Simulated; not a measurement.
# F8Pb2, r2SCAN: a self-consistent calculation at fixed positions

Program: an electronic-structure code (development build), plane waves with its own PAW datasets. The cell is a known structure type with other elements put in, then strained and with its atoms displaced. It was generated, and needn't be a real material.

## Input

Lengths are in Å, energies in eV and positions fractional. Keys for the starting density, mixing and convergence are left out.

```yaml
crystal:
  lattice:
    - [4.258881, 0.012666, -0.023223]
    - [0.012666, 4.249402, -0.001282]
    - [-0.048598, -0.002683, 8.890316]
  atoms:
    - { symbol: F, position: [0.935791, 0.989409, 0.004027] }
    - { symbol: F, position: [0.470012, 0.570324, 0.997366] }
    - { symbol: F, position: [0.003344, 0.552318, 0.472021] }
    - { symbol: F, position: [0.509464, 0.997067, 0.547515] }
    - { symbol: Pb, position: [0.034901, 0.490461, 0.175279] }
    - { symbol: Pb, position: [0.467728, 0.033386, 0.853879] }
    - { symbol: F, position: [0.924722, 0.028481, 0.28857] }
    - { symbol: F, position: [0.487402, 0.521477, 0.313292] }
    - { symbol: F, position: [0.504581, 0.519255, 0.702512] }
    - { symbol: F, position: [0.981776, 0.073603, 0.68962] }
kpoints:
  mp_grid: { grid: [4, 4, 2], shift: [0.0, 0.5, 0.5] }
magnetization:
  spin_polarized: false
scf:
  occupations: { method: fermi_dirac, width: 0.0228 }
  lower_state_search: "off"
hamiltonian:
  pseudopotentials: { kind: paw }
  xc: r2scan
basis:
  ecutwfc: 500
```

## Result

- Free energy: -30308.4953 eV per cell, -3030.8495 eV per atom (its zero depends on the PAW datasets)
- Energy extrapolated to zero smearing: -30308.4809 eV per cell
- Valence electrons: 84
- k-points at the start of the run: 16
- Spin: not polarised

Electrons near each atom are the smooth valence density's integral over a sphere (radii in Å: F 0.96, Pb 1.40). The spheres may overlap, only waves up to 11 Å⁻¹ are summed, and the values aren't ionic charges.

| Atom | Electrons |
|---|---|
| F 1 | 6.67 |
| F 2 | 6.68 |
| F 3 | 6.37 |
| F 4 | 6.35 |
| Pb 5 | 11.62 |
| Pb 6 | 11.58 |
| F 7 | 6.58 |
| F 8 | 6.55 |
| F 9 | 6.52 |
| F 10 | 6.49 |

Long-wave Fourier components of the smooth valence density, as its integral over the cell times exp(-iG·r), in electrons:

| h k l | d, Å | Re | Im |
|---|---|---|---|
| 0 0 1 | 8.890 | 4.71 | -0.51 |
| 0 0 2 | 4.445 | -4.53 | -0.34 |
| 1 0 0 | 4.259 | -1.08 | 0.73 |
| 0 1 0 | 4.249 | 0.05 | 0.33 |
| 1 0 -1 | 3.857 | -2.47 | 16.1 |
| 0 1 -1 | 3.835 | -0.44 | -16.1 |
| 0 1 1 | 3.833 | 5.16 | 16.8 |
| 1 0 1 | 3.825 | -0.23 | -19.4 |
| 1 0 -2 | 3.092 | -2.28 | 11.3 |
| 0 1 -2 | 3.072 | 3.44 | 0.29 |
| 0 1 2 | 3.071 | 1.91 | 13.2 |
| 1 0 2 | 3.058 | -1.81 | -10.9 |
| 1 1 0 | 3.017 | 6.28 | 3.03 |
| 1 -1 0 | 2.999 | 4.91 | 10.8 |

This state isn't known to be the ground state.
